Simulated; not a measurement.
# Lu2Cl6, r2SCAN: a self-consistent calculation at fixed positions

Program: an electronic-structure code (development build), plane waves with its own PAW datasets. The cell is a known structure type with other elements put in, at an estimated volume. It was generated, and needn't be a real material.

## Input

Lengths are in Å, energies in eV and positions fractional. Keys for the starting density, mixing and convergence are left out.

```yaml
crystal:
  lattice:
    - [3.646646, 6.316175, 0.0]
    - [-3.646646, 6.316175, 0.0]
    - [0.0, 0.0, 4.139027]
  atoms:
    - { symbol: Lu, position: [0.3333, 0.3334, 0.25] }
    - { symbol: Lu, position: [0.6666, 0.6667, 0.75] }
    - { symbol: Cl, position: [0.3882, 0.9136, 0.25] }
    - { symbol: Cl, position: [0.0864, 0.3018, 0.75] }
    - { symbol: Cl, position: [0.6982, 0.3882, 0.25] }
    - { symbol: Cl, position: [0.6118, 0.0864, 0.75] }
    - { symbol: Cl, position: [0.9136, 0.6982, 0.25] }
    - { symbol: Cl, position: [0.3018, 0.6118, 0.75] }
kpoints:
  mp_grid: { grid: [3, 3, 4], shift: [0.0, 0.0, 0.5] }
magnetization:
  spin_polarized: false
scf:
  occupations: { method: fermi_dirac }
  lower_state_search: "off"
hamiltonian:
  pseudopotentials: { kind: paw }
  xc: r2scan
basis:
  ecutwfc: 500
```

## Result

- Free energy: -36008.1614 eV per cell, -4501.0202 eV per atom (its zero depends on the PAW datasets)
- Energy extrapolated to zero smearing: -36008.1614 eV per cell
- Valence electrons: 92
- k-points at the start of the run: 10
- Spin: not polarised

Electrons near each atom are the smooth valence density's integral over a sphere (radii in Å: Lu 1.40, Cl 1.28). The spheres may overlap, only waves up to 11 Å⁻¹ are summed, and the values aren't ionic charges.

| Atom | Electrons |
|---|---|
| Lu 1 | 22.58 |
| Lu 2 | 22.58 |
| Cl 3 | 6.26 |
| Cl 4 | 6.26 |
| Cl 5 | 6.26 |
| Cl 6 | 6.26 |
| Cl 7 | 6.26 |
| Cl 8 | 6.26 |

Long-wave Fourier components of the smooth valence density, as the integral over the cell of the density times exp(-iG·r), in electrons:

| h k l | d, Å | Re | Im |
|---|---|---|---|
| 0 1 0 | 6.316 | -24.9 | 0.01 |
| 1 0 0 | 6.316 | -24.9 | -0.01 |
| 1 1 0 | 6.316 | -24.9 | 0.00 |
| 1 -1 0 | 3.647 | 27.7 | 0.02 |
| 1 2 0 | 3.647 | 27.7 | -0.01 |
| 2 1 0 | 3.647 | 27.7 | 0.01 |
| 0 1 1 | 3.462 | -24.9 | 0.01 |
| 0 1 -1 | 3.462 | 24.9 | -0.01 |
| 1 0 1 | 3.462 | -24.9 | -0.01 |
| 1 0 -1 | 3.462 | 24.9 | 0.01 |
| 1 1 1 | 3.462 | 24.9 | 0.00 |
| 1 1 -1 | 3.462 | -24.9 | 0.00 |
| 0 2 0 | 3.158 | -18.6 | 0.01 |
| 2 0 0 | 3.158 | -18.6 | -0.01 |

This state isn't known to be the ground state.
